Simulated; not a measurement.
# CsGe2Sn2, a composed functional: a self-consistent calculation at fixed positions

Program: an electronic-structure code (development build), plane waves with its own PAW datasets. The cell is a known structure type with other elements put in, then strained and with its atoms displaced. It was generated, and needn't be a real material.

## Input

Lengths are in Å, energies in eV and positions fractional. Keys for the starting density, mixing and convergence are left out.

```yaml
crystal:
  lattice:
    - [0.012524, 4.134556, 0.011755]
    - [4.10823, 0.012524, -0.002482]
    - [2.064898, 2.052131, -7.525301]
  atoms:
    - { symbol: Cs, position: [0.961899, 0.969524, 0.06059] }
    - { symbol: Ge, position: [0.733158, 0.286828, 0.466367] }
    - { symbol: Ge, position: [0.263485, 0.769205, 0.474172] }
    - { symbol: Sn, position: [0.36519, 0.446103, 0.229351] }
    - { symbol: Sn, position: [0.61392, 0.591986, 0.736853] }
kpoints:
  mp_grid: { grid: [3, 3, 1], shift: [0, 0, 0] }
magnetization:
  spin_polarized: false
scf:
  occupations: { method: gaussian, width: 0.2631 }
hamiltonian:
  pseudopotentials: { kind: paw }
  xc:
    exchange: pbe
    correlation: pbe
    exx: { coeff: 0.455, omega: 0.302 }
basis:
  ecutwfc: 420
```

## Result

The hybrid ran on the mesh above. Its free energy and density were then corrected to a 5×5×3 mesh, by adding the change that a PBE run showed between the two meshes.

- Free energy: -26333.8761 eV per cell, -5266.7752 eV per atom (its zero depends on the PAW datasets)
- Valence electrons: 65
- k-points at the start of the run: 5
- Spin: not polarised

Electrons near each atom are the smooth valence density's integral over a sphere (radii in Å: Cs 1.40, Ge 1.40, Sn 1.40). The spheres may overlap, only waves up to 11 Å⁻¹ are summed, and the values aren't ionic charges.

| Atom | Electrons |
|---|---|
| Cs 1 | 6.82 |
| Ge 2 | 12.92 |
| Ge 3 | 12.91 |
| Sn 4 | 12.49 |
| Sn 5 | 12.17 |

Long-wave Fourier components of the smooth valence density, as its integral over the cell times exp(-iG·r), in electrons:

| h k l | d, Å | Re | Im |
|---|---|---|---|
| 0 0 1 | 7.530 | -18.2 | -7.53 |
| 1 0 0 | 3.993 | -11.8 | 0.12 |
| 1 0 1 | 3.981 | -7.11 | -2.58 |
| 0 1 1 | 3.965 | -4.12 | -0.69 |
| 0 1 0 | 3.962 | -14.5 | 3.20 |
| 0 0 2 | 3.765 | 4.38 | 0.80 |
| 1 0 -1 | 3.200 | 15.9 | 1.16 |
| 1 0 2 | 3.183 | 11.3 | 0.49 |
| 0 1 2 | 3.181 | 17.5 | -0.40 |
| 0 1 -1 | 3.177 | 11.2 | -0.45 |
| 1 1 1 | 2.923 | -1.02 | 0.52 |
| 1 -1 0 | 2.905 | -0.91 | -0.56 |
| 1 1 0 | 2.728 | 25.1 | -2.28 |
| 1 1 2 | 2.722 | 16.0 | 2.34 |

This state isn't known to be the ground state.
